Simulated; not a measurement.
# Sb2Cl16I6, a composed functional: a self-consistent calculation at fixed positions

Program: an electronic-structure code (development build), plane waves with its own PAW datasets. The cell is a crystal's, with a point defect. It was generated, and needn't be a real material. It carries a charge of +1 e.

## Input

Lengths are in Å, energies in eV and positions fractional. Keys for the starting density, mixing and convergence are left out.

```yaml
crystal:
  lattice:
    - [6.365866, 0.081055, -7.623922]
    - [1.260361, 7.164466, -0.102979]
    - [8.141365, 0.175101, 7.481583]
  atoms:
    - { symbol: Sb, position: [0.140143, 0.706884, 0.584252] }
    - { symbol: Cl, position: [0.627979, 0.70241, 0.079393] }
    - { symbol: Cl, position: [0.358229, 0.29984, 0.922629] }
    - { symbol: Cl, position: [0.868726, 0.303889, 0.429306] }
    - { symbol: Cl, position: [0.180764, 0.218584, 0.669364] }
    - { symbol: Cl, position: [0.68186, 0.238549, 0.176762] }
    - { symbol: Cl, position: [0.3244, 0.77366, 0.833399] }
    - { symbol: Cl, position: [0.834244, 0.766214, 0.327996] }
    - { symbol: Cl, position: [0.278184, 0.241973, 0.207067] }
    - { symbol: Cl, position: [0.798971, 0.246792, 0.694915] }
    - { symbol: Cl, position: [0.209678, 0.746332, 0.293219] }
    - { symbol: Cl, position: [0.69671, 0.748599, 0.786917] }
    - { symbol: Sb, position: [0.254165, 0.491022, 0.755357] }
    - { symbol: Cl, position: [0.740685, 0.511437, 0.247206] }
    - { symbol: I, position: [0.255938, 0.227811, 0.417674] }
    - { symbol: I, position: [0.733126, 0.228734, 0.920831] }
    - { symbol: I, position: [0.258053, 0.771279, 0.094649] }
    - { symbol: I, position: [0.747773, 0.763984, 0.592271] }
    - { symbol: I, position: [0.999516, 0.997615, 0.00609] }
    - { symbol: I, position: [0.498951, 0.986072, 0.494229] }
    - { symbol: Cl, position: [0.447326, 0.479813, 0.649787] }
    - { symbol: Cl, position: [0.945177, 0.46642, 0.139919] }
    - { symbol: Cl, position: [0.039156, 0.537162, 0.848218] }
    - { symbol: Cl, position: [0.560342, 0.527583, 0.335002] }
kpoints:
  mp_grid: { grid: [2, 3, 2], shift: [0.5, 0.5, 0.0] }
magnetization:
  spin_polarized: false
scf:
  occupations: { method: fermi_dirac, width: 0.0974 }
  lower_state_search: "off"
hamiltonian:
  pseudopotentials: { kind: paw }
  xc: { exchange: b88, correlation: lyp }
total_charge: 1
basis:
  ecutwfc: 420
```

## Result

- Free energy: -75539.8911 eV per cell, -3147.4955 eV per atom (its zero depends on the PAW datasets)
- Energy extrapolated to zero smearing: -75539.7410 eV per cell
- Valence electrons: 243
- k-points at the start of the run: 6
- Spin: not polarised

Electrons near each atom are the smooth valence density's integral over a sphere (radii in Å: Sb 1.40, Cl 1.28, I 1.40). The spheres may overlap, only waves up to 11 Å⁻¹ are summed, and the values aren't ionic charges.

| Atom | Electrons |
|---|---|
| Sb 1 | 12.97 |
| Cl 2 | 6.05 |
| Cl 3 | 6.23 |
| Cl 4 | 6.01 |
| Cl 5 | 6.18 |
| Cl 6 | 6.04 |
| Cl 7 | 6.16 |
| Cl 8 | 6.03 |
| Cl 9 | 6.15 |
| Cl 10 | 6.04 |
| Cl 11 | 6.23 |
| Cl 12 | 6.23 |
| Sb 13 | 13.47 |
| Cl 14 | 6.15 |
| I 15 | 14.97 |
| I 16 | 14.84 |
| I 17 | 15.00 |
| I 18 | 15.04 |
| I 19 | 14.93 |
| I 20 | 15.01 |
| Cl 21 | 6.25 |
| Cl 22 | 6.07 |
| Cl 23 | 6.16 |
| Cl 24 | 6.20 |

Long-wave Fourier components of the smooth valence density, as the integral over the cell of the density times exp(-iG·r), in electrons:

| h k l | d, Å | Re | Im |
|---|---|---|---|
| 0 0 1 | 10.935 | -5.83 | 9.72 |
| 1 0 0 | 9.827 | 1.71 | -13.4 |
| 1 0 -1 | 7.561 | 15.1 | 3.30 |
| 0 1 0 | 7.141 | -11.5 | 8.50 |
| 1 0 1 | 7.081 | 19.6 | 6.76 |
| 0 1 1 | 6.407 | -2.22 | -15.1 |
| 1 1 0 | 6.197 | 3.44 | 8.36 |
| 0 1 -1 | 5.627 | 3.66 | 2.38 |
| 1 1 1 | 5.589 | 27.3 | -2.71 |
| 0 0 2 | 5.468 | 13.0 | -9.29 |
| 1 -1 0 | 5.432 | -4.91 | 3.06 |
| 1 1 -1 | 5.213 | 77.9 | -1.40 |
| 1 -1 -1 | 5.170 | 16.3 | 2.91 |
| 1 0 -2 | 4.917 | 4.83 | 11.3 |

This state isn't known to be the ground state.
